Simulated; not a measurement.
# KCdF3, PBE: a self-consistent calculation at fixed positions

Program: an electronic-structure code (development build), plane waves with its own PAW datasets. The cell is a known structure type with other elements put in, at an estimated volume. It was generated, and needn't be a real material.

## Input

Lengths are in Å, energies in eV and positions fractional. Keys for the starting density, mixing and convergence are left out.

```yaml
crystal:
  lattice:
    - [4.166949, 0.0, 0.0]
    - [0.0, 4.166949, 0.0]
    - [0.0, 0.0, 4.166949]
  atoms:
    - { symbol: K, position: [0.5, 0.5, 0.5] }
    - { symbol: Cd, position: [0.0, 0.0, 0.0] }
    - { symbol: F, position: [0.5, 0.0, 0.0] }
    - { symbol: F, position: [0.0, 0.5, 0.0] }
    - { symbol: F, position: [0.0, 0.0, 0.5] }
kpoints:
  mp_grid: { grid: [4, 4, 4], shift: [0.5, 0.5, 0.5] }
magnetization:
  spin_polarized: false
scf:
  occupations: { method: fermi_dirac }
  lower_state_search: "off"
hamiltonian:
  pseudopotentials: { kind: paw }
  xc: pbe
basis:
  ecutwfc: 420
```

## Result

- Free energy: -12220.3544 eV per cell, -2444.0709 eV per atom (its zero depends on the PAW datasets)
- Energy extrapolated to zero smearing: -12220.3544 eV per cell
- Valence electrons: 50
- k-points at the start of the run: 4
- Spin: not polarised

Electrons near each atom are the smooth valence density's integral over a sphere (radii in Å: K 1.40, Cd 1.40, F 0.96). The spheres may overlap, only waves up to 11 Å⁻¹ are summed, and the values aren't ionic charges.

| Atom | Electrons |
|---|---|
| K 1 | 7.82 |
| Cd 2 | 19.19 |
| F 3 | 6.76 |
| F 4 | 6.76 |
| F 5 | 6.76 |

Long-wave Fourier components of the smooth valence density, as its integral over the cell times exp(-iG·r), in electrons:

| h k l | d, Å | Re | Im |
|---|---|---|---|
| 0 0 1 | 4.167 | 15.8 | 0.00 |
| 0 1 0 | 4.167 | 15.8 | 0.00 |
| 1 0 0 | 4.167 | 15.8 | 0.00 |
| 0 1 1 | 2.946 | 12.8 | 0.00 |
| 0 1 -1 | 2.946 | 12.8 | 0.00 |
| 1 0 1 | 2.946 | 12.8 | 0.00 |
| 1 0 -1 | 2.946 | 12.8 | 0.00 |
| 1 1 0 | 2.946 | 12.8 | 0.00 |
| 1 -1 0 | 2.946 | 12.8 | 0.00 |
| 1 1 1 | 2.406 | -6.88 | 0.00 |
| 1 1 -1 | 2.406 | -6.88 | 0.00 |
| 1 -1 1 | 2.406 | -6.88 | 0.00 |
| 1 -1 -1 | 2.406 | -6.88 | 0.00 |
| 0 0 2 | 2.083 | 25.6 | 0.00 |

This state isn't known to be the ground state.
